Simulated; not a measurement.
# Dy4Mg4Pd4, a composed functional: a self-consistent calculation at fixed positions

Program: an electronic-structure code (development build), plane waves with its own PAW datasets. The cell is a known structure type with other elements put in, at an estimated volume. It was generated, and needn't be a real material.

## Input

Lengths are in Å, energies in eV and positions fractional. Keys for the starting density, mixing and convergence are left out.

```yaml
crystal:
  lattice:
    - [7.443018, 0.0, 0.0]
    - [0.0, 4.329685, 0.0]
    - [0.0, 0.0, 8.678759]
  atoms:
    - { symbol: Dy, position: [0.03129, 0.25, 0.67482] }
    - { symbol: Dy, position: [0.46871, 0.75, 0.17482] }
    - { symbol: Dy, position: [0.53129, 0.25, 0.82518] }
    - { symbol: Dy, position: [0.96871, 0.75, 0.32518] }
    - { symbol: Mg, position: [0.1393, 0.25, 0.0612] }
    - { symbol: Mg, position: [0.3607, 0.75, 0.5612] }
    - { symbol: Mg, position: [0.6393, 0.25, 0.4388] }
    - { symbol: Mg, position: [0.8607, 0.75, 0.9388] }
    - { symbol: Pd, position: [0.26713, 0.25, 0.37288] }
    - { symbol: Pd, position: [0.23287, 0.75, 0.87288] }
    - { symbol: Pd, position: [0.76713, 0.25, 0.12712] }
    - { symbol: Pd, position: [0.73287, 0.75, 0.62712] }
kpoints:
  mp_grid: { grid: [3, 4, 2], shift: [0.0, 0.0, 0.0] }
magnetization:
  spin_polarized: false
scf:
  occupations: { method: fermi_dirac }
  lower_state_search: "off"
hamiltonian:
  pseudopotentials: { kind: paw }
  xc:
    exchange: { pbe: { weight: 1.0, kappa: 1.155, mu: 0.262 } }
    correlation: pbe
basis:
  ecutwfc: 420
```

## Result

- Free energy: -78428.5008 eV per cell, -6535.7084 eV per atom (its zero depends on the PAW datasets)
- Energy extrapolated to zero smearing: -78426.8717 eV per cell
- Valence electrons: 192
- k-points at the start of the run: 12
- Spin: not polarised

Electrons near each atom are the smooth valence density's integral over a sphere (radii in Å: Dy 1.40, Mg 1.40, Pd 1.40). The spheres may overlap, only waves up to 11 Å⁻¹ are summed, and the values aren't ionic charges.

| Atom | Electrons |
|---|---|
| Dy 1 | 17.82 |
| Dy 2 | 17.82 |
| Dy 3 | 17.82 |
| Dy 4 | 17.82 |
| Mg 5 | 8.99 |
| Mg 6 | 8.99 |
| Mg 7 | 8.99 |
| Mg 8 | 8.99 |
| Pd 9 | 17.28 |
| Pd 10 | 17.28 |
| Pd 11 | 17.28 |
| Pd 12 | 17.28 |

Long-wave Fourier components of the smooth valence density, as the integral over the cell of the density times exp(-iG·r), in electrons:

| h k l | d, Å | Re | Im |
|---|---|---|---|
| 1 0 1 | 5.650 | -4.79 | 0.00 |
| 1 0 -1 | 5.650 | -4.79 | 0.00 |
| 0 0 2 | 4.339 | -14.5 | 0.00 |
| 0 1 1 | 3.874 | 1.11 | 0.00 |
| 0 1 -1 | 3.874 | -1.11 | 0.00 |
| 1 0 2 | 3.749 | 28.1 | 0.00 |
| 1 0 -2 | 3.749 | -28.1 | 0.00 |
| 2 0 0 | 3.721 | -5.02 | 0.00 |
| 1 1 1 | 3.437 | 19.2 | 0.00 |
| 1 1 -1 | 3.437 | 19.2 | 0.00 |
| 1 -1 1 | 3.437 | -19.2 | 0.00 |
| 1 -1 -1 | 3.437 | -19.2 | 0.00 |
| 2 0 1 | 3.420 | 15.6 | 0.00 |
| 2 0 -1 | 3.420 | -15.6 | 0.00 |

This state isn't known to be the ground state. Spin polarisation was switched off, and a magnetic state may lie much lower.
